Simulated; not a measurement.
# ZnAgF2Li, a composed functional: a self-consistent calculation at fixed positions

Program: an electronic-structure code (development build), plane waves with its own PAW datasets. The cell is a crystal's, with a point defect. It was generated, and needn't be a real material.

## Input

Lengths are in Å, energies in eV and positions fractional. Keys for the starting density, mixing and convergence are left out.

```yaml
crystal:
  lattice:
    - [3.832778, 0.029079, -0.01506]
    - [0.029079, 3.806157, 0.072762]
    - [-0.01506, 0.072762, 3.783804]
  atoms:
    - { symbol: Zn, position: [0.482088, 0.495304, 0.496751] }
    - { symbol: Ag, position: [0.996985, 0.989514, 0.001225] }
    - { symbol: F, position: [0.503425, 0.498611, 0.99541] }
    - { symbol: F, position: [0.007281, 0.501409, 0.49372] }
    - { symbol: Li, position: [0.508409, 0.996181, 0.499736] }
kpoints:
  mp_grid: { grid: [5, 5, 5], shift: [0.0, 0.5, 0.5] }
magnetization:
  spin_polarized: false
scf:
  occupations: { method: fermi_dirac }
  lower_state_search: "off"
hamiltonian:
  pseudopotentials: { kind: paw }
  xc: { exchange: r2scan, correlation: pbe }
basis:
  ecutwfc: 500
```

## Result

- Free energy: -12748.9399 eV per cell, -2549.7880 eV per atom (its zero depends on the PAW datasets)
- Energy extrapolated to zero smearing: -12748.9219 eV per cell
- Valence electrons: 48
- k-points at the start of the run: 63
- Spin: not polarised

Electrons near each atom are the smooth valence density's integral over a sphere (radii in Å: Zn 1.40, Ag 1.40, F 0.96, Li 1.40). The spheres may overlap, only waves up to 11 Å⁻¹ are summed, and the values aren't ionic charges.

| Atom | Electrons |
|---|---|
| Zn 1 | 12.30 |
| Ag 2 | 18.02 |
| F 3 | 6.80 |
| F 4 | 6.80 |
| Li 5 | 3.72 |

Long-wave Fourier components of the smooth valence density, as its integral over the cell times exp(-iG·r), in electrons:

| h k l | d, Å | Re | Im |
|---|---|---|---|
| 1 0 0 | 3.832 | 3.30 | -0.82 |
| 0 1 0 | 3.804 | -4.64 | 0.72 |
| 0 0 1 | 3.782 | 3.22 | -0.37 |
| 0 1 1 | 2.735 | 18.0 | 1.00 |
| 1 1 0 | 2.721 | 17.9 | 2.38 |
| 1 0 -1 | 2.703 | 11.0 | 1.64 |
| 1 0 1 | 2.681 | 10.8 | 1.09 |
| 1 -1 0 | 2.679 | 17.7 | 0.27 |
| 0 1 -1 | 2.632 | 17.5 | 0.73 |
| 1 1 1 | 2.232 | 13.2 | -0.43 |
| 1 -1 -1 | 2.221 | 13.0 | -1.54 |
| 1 1 -1 | 2.186 | 12.8 | -0.61 |
| 1 -1 1 | 2.153 | 12.6 | -1.32 |
| 2 0 0 | 1.916 | 23.1 | 1.03 |

This state isn't known to be the ground state.
